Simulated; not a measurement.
# Zn2O2, a composed functional: a self-consistent calculation at fixed positions

Program: an electronic-structure code (development build), plane waves with its own PAW datasets. The cell is strained, with displaced atoms. It was generated, and needn't be a real material.

## Input

Lengths are in Å, energies in eV and positions fractional. Keys for the starting density, mixing and convergence are left out.

```yaml
crystal:
  lattice:
    - [1.601745, 2.785926, 0.006871]
    - [-1.578925, 2.772751, 0.005065]
    - [0.002891, 0.011036, 5.136908]
  atoms:
    - { symbol: Zn, position: [0.345317, 0.301296, 0.002278] }
    - { symbol: Zn, position: [0.671336, 0.696997, 0.502107] }
    - { symbol: O, position: [0.338583, 0.31794, 0.393288] }
    - { symbol: O, position: [0.655042, 0.649123, 0.87385] }
kpoints:
  mp_grid: { grid: [6, 6, 4], shift: [0.0, 0.5, 0.5] }
magnetization:
  spin_polarized: false
scf:
  occupations: { method: methfessel_paxton, width: 0.042 }
  lower_state_search: "off"
hamiltonian:
  pseudopotentials: { kind: paw }
  xc: { exchange: rpbe, correlation: vwn5 }
basis:
  ecutwfc: 420
```

## Result

- Free energy: -7870.7321 eV per cell, -1967.6830 eV per atom (its zero depends on the PAW datasets)
- Energy extrapolated to zero smearing: -7870.7321 eV per cell
- Valence electrons: 36
- k-points at the start of the run: 72
- Spin: not polarised

Electrons near each atom are the smooth valence density's integral over a sphere (radii in Å: Zn 1.40, O 0.95). The spheres may overlap, only waves up to 11 Å⁻¹ are summed, and the values aren't ionic charges.

| Atom | Electrons |
|---|---|
| Zn 1 | 11.91 |
| Zn 2 | 12.26 |
| O 3 | 5.83 |
| O 4 | 5.81 |

Long-wave Fourier components of the smooth valence density, as its integral over the cell times exp(-iG·r), in electrons:

| h k l | d, Å | Re | Im |
|---|---|---|---|
| 0 0 1 | 5.137 | -0.46 | 0.49 |
| 1 1 0 | 2.779 | -14.3 | 0.00 |
| 1 0 0 | 2.771 | -13.1 | 0.34 |
| 0 1 0 | 2.751 | -9.54 | -0.48 |
| 0 0 2 | 2.568 | 16.3 | 7.63 |
| 1 1 1 | 2.449 | 6.10 | 6.80 |
| 1 0 1 | 2.442 | -5.11 | -8.21 |
| 1 1 -1 | 2.440 | -3.46 | 5.97 |
| 1 0 -1 | 2.435 | 3.91 | -7.68 |
| 0 1 1 | 2.426 | -4.87 | -9.83 |
| 0 1 -1 | 2.424 | 4.32 | -8.57 |
| 1 1 2 | 1.890 | -7.89 | -1.26 |
| 1 0 2 | 1.887 | -6.74 | -3.05 |
| 1 1 -2 | 1.882 | -8.65 | 3.15 |

This state isn't known to be the ground state.
